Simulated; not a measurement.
# ScNb, r2SCAN: a self-consistent calculation at fixed positions

Program: an electronic-structure code (development build), plane waves with its own PAW datasets. The system is an isolated atom, molecule or cluster in a periodic box.

## Input

Lengths are in Å, energies in eV and positions fractional. Keys for the starting density, mixing and convergence are left out.

```yaml
crystal:
  lattice:
    - [11.005601, 0.0, 0.0]
    - [0.0, 9.686493, 0.0]
    - [0.0, 0.0, 8.662947]
  atoms:
    - { symbol: Sc, position: [0.663338384, 0.382076503, 0.566652164], spin: 1.56 }
    - { symbol: Nb, position: [0.336661616, 0.617923497, 0.433347836], spin: 1.56 }
kpoints:
  mp_grid: { grid: [1, 1, 1], shift: [0.0, 0.0, 0.0] }
magnetization:
  spin_polarized: true
scf:
  occupations: { method: fermi_dirac, width: 0.0736 }
  lower_state_search: "off"
hamiltonian:
  pseudopotentials: { kind: paw }
  xc: r2scan
basis:
  ecutwfc: 500
```

## Result

- Free energy: -6694.1655 eV per cell, -3347.0827 eV per atom (its zero depends on the PAW datasets)
- Valence electrons: 24
- Spin: collinear
- Total spin moment of the cell: about 6.0 μB

Electrons near each atom are the smooth valence density's integral over a sphere (radii in Å: Sc 1.40, Nb 1.40). The spheres may overlap, only waves up to 11 Å⁻¹ are summed, and the values aren't ionic charges. The spin moments are the program's own, from other spheres that don't overlap.

| Atom | Electrons | Spin moment, μB |
|---|---|---|
| Sc 1 | 9.25 | 1.08 |
| Nb 2 | 11.07 | 4.17 |

Long-wave Fourier components of the smooth valence density, as its integral over the cell times exp(-iG·r), in electrons:

| h k l | d, Å | Re | Im |
|---|---|---|---|
| 1 0 0 | 11.006 | -11.8 | -1.62 |
| 0 1 0 | 9.687 | -16.4 | 1.29 |
| 0 0 1 | 8.663 | -19.9 | -0.77 |
| 1 1 0 | 7.271 | 20.1 | 0.51 |
| 1 -1 0 | 7.271 | -3.96 | 1.70 |
| 1 0 1 | 6.807 | 2.69 | 1.75 |
| 1 0 -1 | 6.807 | 16.9 | 1.01 |
| 0 1 1 | 6.457 | 19.3 | -0.59 |
| 0 1 -1 | 6.457 | 8.16 | -1.54 |
| 1 1 1 | 5.569 | -14.8 | -1.12 |
| 1 1 -1 | 5.569 | -19.0 | 0.20 |
| 1 -1 1 | 5.569 | 11.0 | -1.22 |
| 1 -1 -1 | 5.569 | -4.35 | -1.63 |
| 2 0 0 | 5.503 | -8.77 | 1.30 |

This state isn't known to be the ground state.
